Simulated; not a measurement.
# Pb2F2Cl, PBEsol with spin-orbit coupling: a self-consistent calculation at fixed positions

Program: an electronic-structure code (development build), plane waves with its own PAW datasets. The cell is a known structure type with other elements put in, then strained and with its atoms displaced. It was generated, and needn't be a real material.

## Input

Lengths are in Å, energies in eV and positions fractional. Keys for the starting density, mixing and convergence are left out.

```yaml
crystal:
  lattice:
    - [-0.004856, 3.978321, -0.003391]
    - [3.994555, -0.004856, -0.022531]
    - [2.032305, 1.99237, -6.595118]
  atoms:
    - { symbol: Pb, position: [0.128456, 0.155197, 0.69562] }
    - { symbol: Pb, position: [0.8559, 0.865698, 0.30009] }
    - { symbol: F, position: [0.745359, 0.239911, 0.509418] }
    - { symbol: F, position: [0.188068, 0.76394, 0.508396] }
    - { symbol: Cl, position: [0.500077, 0.518084, 0.985952] }
kpoints:
  mp_grid: { grid: [5, 5, 3], shift: [0.0, 0.0, 0.0] }
magnetization:
  noncollinear: true
  spin_orbit: true
scf:
  occupations: { method: fermi_dirac, width: 0.115 }
hamiltonian:
  pseudopotentials: { kind: paw_fr }
  xc: pbesol
basis:
  ecutwfc: 420
```

## Result

- Free energy: -26248.1388 eV per cell, -5249.6278 eV per atom (its zero depends on the PAW datasets)
- Energy extrapolated to zero smearing: -26248.0806 eV per cell
- Valence electrons: 49
- k-points at the start of the run: 38
- Spin: spinor wavefunctions, with every site's spin moment under 0.01 μB

Electrons near each atom are the smooth valence density's integral over a sphere (radii in Å: Pb 1.40, F 0.96, Cl 1.28). The spheres may overlap, only waves up to 11 Å⁻¹ are summed, and the values aren't ionic charges.

| Atom | Electrons |
|---|---|
| Pb 1 | 11.92 |
| Pb 2 | 11.92 |
| F 3 | 6.71 |
| F 4 | 6.72 |
| Cl 5 | 6.10 |

Long-wave Fourier components of the smooth valence density, as its integral over the cell times exp(-iG·r), in electrons:

| h k l | d, Å | Re | Im |
|---|---|---|---|
| 0 0 1 | 6.582 | -14.7 | 1.16 |
| 0 1 1 | 3.834 | 4.61 | -0.36 |
| 0 1 0 | 3.810 | 7.54 | -0.21 |
| 1 0 1 | 3.810 | 2.50 | -0.16 |
| 1 0 0 | 3.806 | 9.44 | 1.05 |
| 0 0 2 | 3.291 | 2.28 | -0.90 |
| 0 1 2 | 2.971 | -17.0 | 0.24 |
| 1 0 2 | 2.950 | -15.7 | -1.51 |
| 1 0 -1 | 2.945 | -18.8 | -0.70 |
| 0 1 -1 | 2.937 | -17.9 | 1.73 |
| 1 -1 0 | 2.822 | 7.10 | -0.27 |
| 1 1 1 | 2.815 | 6.64 | -1.59 |
| 1 -1 -1 | 2.600 | 8.62 | 2.36 |
| 1 1 2 | 2.597 | 7.04 | 0.97 |

This state isn't known to be the ground state.
